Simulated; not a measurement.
# Ti4Sm2, PBEsol: a self-consistent calculation at fixed positions

Program: an electronic-structure code (development build), plane waves with its own PAW datasets. The cell is a known structure type with other elements put in, at an estimated volume. It was generated, and needn't be a real material.

## Input

Lengths are in Å, energies in eV and positions fractional. Keys for the starting density, mixing and convergence are left out.

```yaml
crystal:
  lattice:
    - [0.0, 3.87787489, 3.87787489]
    - [3.87787489, 0.0, 3.87787489]
    - [3.87787489, 3.87787489, 0.0]
  atoms:
    - { symbol: Ti, position: [0.625, 0.625, 0.625] }
    - { symbol: Ti, position: [0.125, 0.625, 0.625] }
    - { symbol: Ti, position: [0.625, 0.625, 0.125] }
    - { symbol: Ti, position: [0.625, 0.125, 0.625] }
    - { symbol: Sm, position: [0.0, 0.0, 0.0] }
    - { symbol: Sm, position: [0.25, 0.25, 0.25] }
kpoints:
  mp_grid: { grid: [4, 4, 4], shift: [0.0, 0.0, 0.0] }
magnetization:
  spin_polarized: false
scf:
  occupations: { method: fermi_dirac, width: 0.0306 }
  lower_state_search: "off"
hamiltonian:
  pseudopotentials: { kind: paw }
  xc: pbesol
basis:
  ecutwfc: 420
```

## Result

- Free energy: -26174.5976 eV per cell, -4362.4329 eV per atom (its zero depends on the PAW datasets)
- Energy extrapolated to zero smearing: -26174.5230 eV per cell
- Valence electrons: 80
- k-points at the start of the run: 8
- Spin: not polarised

Electrons near each atom are the smooth valence density's integral over a sphere (radii in Å: Ti 1.40, Sm 1.40). The spheres may overlap, only waves up to 11 Å⁻¹ are summed, and the values aren't ionic charges.

| Atom | Electrons |
|---|---|
| Ti 1 | 11.08 |
| Ti 2 | 11.08 |
| Ti 3 | 11.08 |
| Ti 4 | 11.08 |
| Sm 5 | 13.92 |
| Sm 6 | 13.92 |

Long-wave Fourier components of the smooth valence density, as its integral over the cell times exp(-iG·r), in electrons:

| h k l | d, Å | Re | Im |
|---|---|---|---|
| 0 0 1 | 4.478 | -1.51 | 1.51 |
| 0 1 0 | 4.478 | -1.51 | 1.51 |
| 1 0 0 | 4.478 | -1.51 | 1.51 |
| 1 1 1 | 4.478 | -1.51 | -1.51 |
| 1 2 1 | 2.742 | 15.8 | 0.00 |
| 2 1 1 | 2.742 | 15.8 | 0.00 |
| 0 1 -1 | 2.742 | 15.8 | 0.00 |
| 1 0 -1 | 2.742 | 15.8 | 0.00 |
| 1 1 2 | 2.742 | 15.8 | 0.00 |
| 1 -1 0 | 2.742 | 15.8 | 0.00 |
| 0 1 2 | 2.338 | 14.6 | 14.6 |
| 0 2 1 | 2.338 | 14.6 | 14.6 |
| 1 0 2 | 2.338 | 14.6 | 14.6 |
| 1 1 -1 | 2.338 | 14.6 | -14.6 |

This state isn't known to be the ground state.
